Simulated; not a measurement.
# Ti4Sb2, a composed functional: a self-consistent calculation at fixed positions

Program: an electronic-structure code (development build), plane waves with its own PAW datasets. The system is an isolated atom, molecule or cluster in a periodic box.

## Input

Lengths are in Å, energies in eV and positions fractional. Keys for the starting density, mixing and convergence are left out.

```yaml
crystal:
  lattice:
    - [14.348618, 0.0, 0.0]
    - [0.0, 15.097425, 0.0]
    - [0.0, 0.0, 16.022811]
  atoms:
    - { symbol: Ti, position: [0.527064213, 0.559935276, 0.336512929], spin: 1.0 }
    - { symbol: Sb, position: [0.494856113, 0.501115116, 0.511387676], spin: 0.6 }
    - { symbol: Sb, position: [0.624222827, 0.357139253, 0.544850665], spin: 0.6 }
    - { symbol: Ti, position: [0.378273511, 0.528002675, 0.663487071], spin: 1.0 }
    - { symbol: Ti, position: [0.375777173, 0.449526447, 0.372047637], spin: 1.0 }
    - { symbol: Ti, position: [0.527856024, 0.642860747, 0.62497704], spin: 1.0 }
kpoints:
  mp_grid: { grid: [1, 1, 1], shift: [0.0, 0.0, 0.0] }
magnetization:
  spin_polarized: true
scf:
  occupations: { method: gaussian, width: 0.0805 }
  lower_state_search: "off"
hamiltonian:
  pseudopotentials: { kind: paw }
  xc:
    exchange: { pbe: { weight: 1.0, kappa: 0.477, mu: 0.1642 } }
    correlation: { pbe: { weight: 1.0, beta: 0.0874 } }
basis:
  ecutwfc: 420
```

## Result

- Free energy: -22732.8704 eV per cell, -3788.8117 eV per atom (its zero depends on the PAW datasets)
- Valence electrons: 78
- Spin: collinear
- Total spin moment of the cell: about 11.9 μB

Electrons near each atom are the smooth valence density's integral over a sphere (radii in Å: Ti 1.40, Sb 1.40). The spheres may overlap, only waves up to 11 Å⁻¹ are summed, and the values aren't ionic charges. The spin moments are the program's own, from other spheres that don't overlap.

| Atom | Electrons | Spin moment, μB |
|---|---|---|
| Ti 1 | 10.54 | 1.82 |
| Sb 2 | 13.11 | -0.07 |
| Sb 3 | 12.89 | 0.62 |
| Ti 4 | 10.53 | 1.85 |
| Ti 5 | 10.55 | 1.81 |
| Ti 6 | 10.56 | 1.81 |

Long-wave Fourier components of the smooth valence density, as its integral over the cell times exp(-iG·r), in electrons:

| h k l | d, Å | Re | Im |
|---|---|---|---|
| 0 0 1 | 16.023 | -57.3 | 5.00 |
| 0 1 0 | 15.097 | -64.5 | 0.38 |
| 1 0 0 | 14.349 | -64.7 | -2.40 |
| 0 1 1 | 10.988 | 42.9 | 2.36 |
| 0 1 -1 | 10.988 | 50.6 | 4.95 |
| 1 0 1 | 10.689 | 46.1 | -5.39 |
| 1 0 -1 | 10.689 | 49.2 | 1.39 |
| 1 1 0 | 10.401 | 58.6 | 2.58 |
| 1 -1 0 | 10.401 | 49.0 | 10.3 |
| 1 1 1 | 8.724 | -40.9 | 2.69 |
| 1 1 -1 | 8.724 | -47.8 | -6.83 |
| 1 -1 1 | 8.724 | -37.6 | -5.92 |
| 1 -1 -1 | 8.724 | -30.7 | 2.75 |
| 0 0 2 | 8.011 | 14.8 | -9.28 |

This state isn't known to be the ground state.
